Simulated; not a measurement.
# Co4As4Se4, PBE: a self-consistent calculation at fixed positions

Program: an electronic-structure code (development build), plane waves with its own PAW datasets. The cell is a known structure type with other elements put in, then strained and with its atoms displaced. It was generated, and needn't be a real material.

## Input

Lengths are in Å, energies in eV and positions fractional. Keys for the starting density, mixing and convergence are left out.

```yaml
crystal:
  lattice:
    - [5.592964, -0.03092, 0.056904]
    - [-0.030892, 5.741209, -0.021]
    - [0.05665, -0.020925, 5.79448]
  atoms:
    - { symbol: Co, position: [0.002822, 0.278933, 0.977084] }
    - { symbol: Co, position: [0.994785, 0.749633, 0.503261] }
    - { symbol: Co, position: [0.524406, 0.267829, 0.515968] }
    - { symbol: Co, position: [0.485225, 0.747489, 0.010621] }
    - { symbol: As, position: [0.397227, 0.629114, 0.375225] }
    - { symbol: As, position: [0.589062, 0.362837, 0.8704] }
    - { symbol: As, position: [0.138163, 0.62413, 0.864376] }
    - { symbol: As, position: [0.88521, 0.363764, 0.38699] }
    - { symbol: Se, position: [0.597248, 0.855256, 0.62336] }
    - { symbol: Se, position: [0.387006, 0.13336, 0.110256] }
    - { symbol: Se, position: [0.871417, 0.862843, 0.098282] }
    - { symbol: Se, position: [0.127721, 0.142099, 0.587475] }
kpoints:
  mp_grid: { grid: [3, 3, 3], shift: [0.0, 0.0, 0.5] }
magnetization:
  spin_polarized: false
scf:
  occupations: { method: fermi_dirac }
  lower_state_search: "off"
hamiltonian:
  pseudopotentials: { kind: paw }
  xc: pbe
basis:
  ecutwfc: 420
```

## Result

- Free energy: -61807.5215 eV per cell, -5150.6268 eV per atom (its zero depends on the PAW datasets)
- Energy extrapolated to zero smearing: -61807.5077 eV per cell
- Valence electrons: 192
- k-points at the start of the run: 14
- Spin: not polarised

Electrons near each atom are the smooth valence density's integral over a sphere (radii in Å: Co 1.39, As 1.40, Se 1.40). The spheres may overlap, only waves up to 11 Å⁻¹ are summed, and the values aren't ionic charges.

| Atom | Electrons |
|---|---|
| Co 1 | 16.98 |
| Co 2 | 16.96 |
| Co 3 | 17.36 |
| Co 4 | 17.35 |
| As 5 | 14.39 |
| As 6 | 14.52 |
| As 7 | 14.41 |
| As 8 | 14.45 |
| Se 9 | 15.29 |
| Se 10 | 15.33 |
| Se 11 | 15.16 |
| Se 12 | 15.35 |

Long-wave Fourier components of the smooth valence density, as its integral over the cell times exp(-iG·r), in electrons:

| h k l | d, Å | Re | Im |
|---|---|---|---|
| 0 0 1 | 5.793 | -1.45 | 4.74 |
| 0 1 0 | 5.741 | -4.35 | -0.38 |
| 1 0 0 | 5.592 | -5.62 | -2.12 |
| 0 1 -1 | 4.092 | -1.76 | 4.35 |
| 1 0 1 | 4.064 | -0.81 | -3.40 |
| 0 1 1 | 4.064 | 2.92 | -0.13 |
| 1 -1 0 | 4.027 | 0.40 | 2.86 |
| 1 1 0 | 3.984 | -1.67 | -0.68 |
| 1 0 -1 | 3.984 | -4.16 | -2.66 |
| 1 -1 1 | 3.337 | -2.25 | 16.9 |
| 1 1 1 | 3.297 | -7.91 | -11.0 |
| 1 -1 -1 | 3.277 | -1.67 | 20.8 |
| 1 1 -1 | 3.269 | -1.63 | -10.8 |
| 0 0 2 | 2.897 | 58.9 | -2.75 |

This state isn't known to be the ground state.
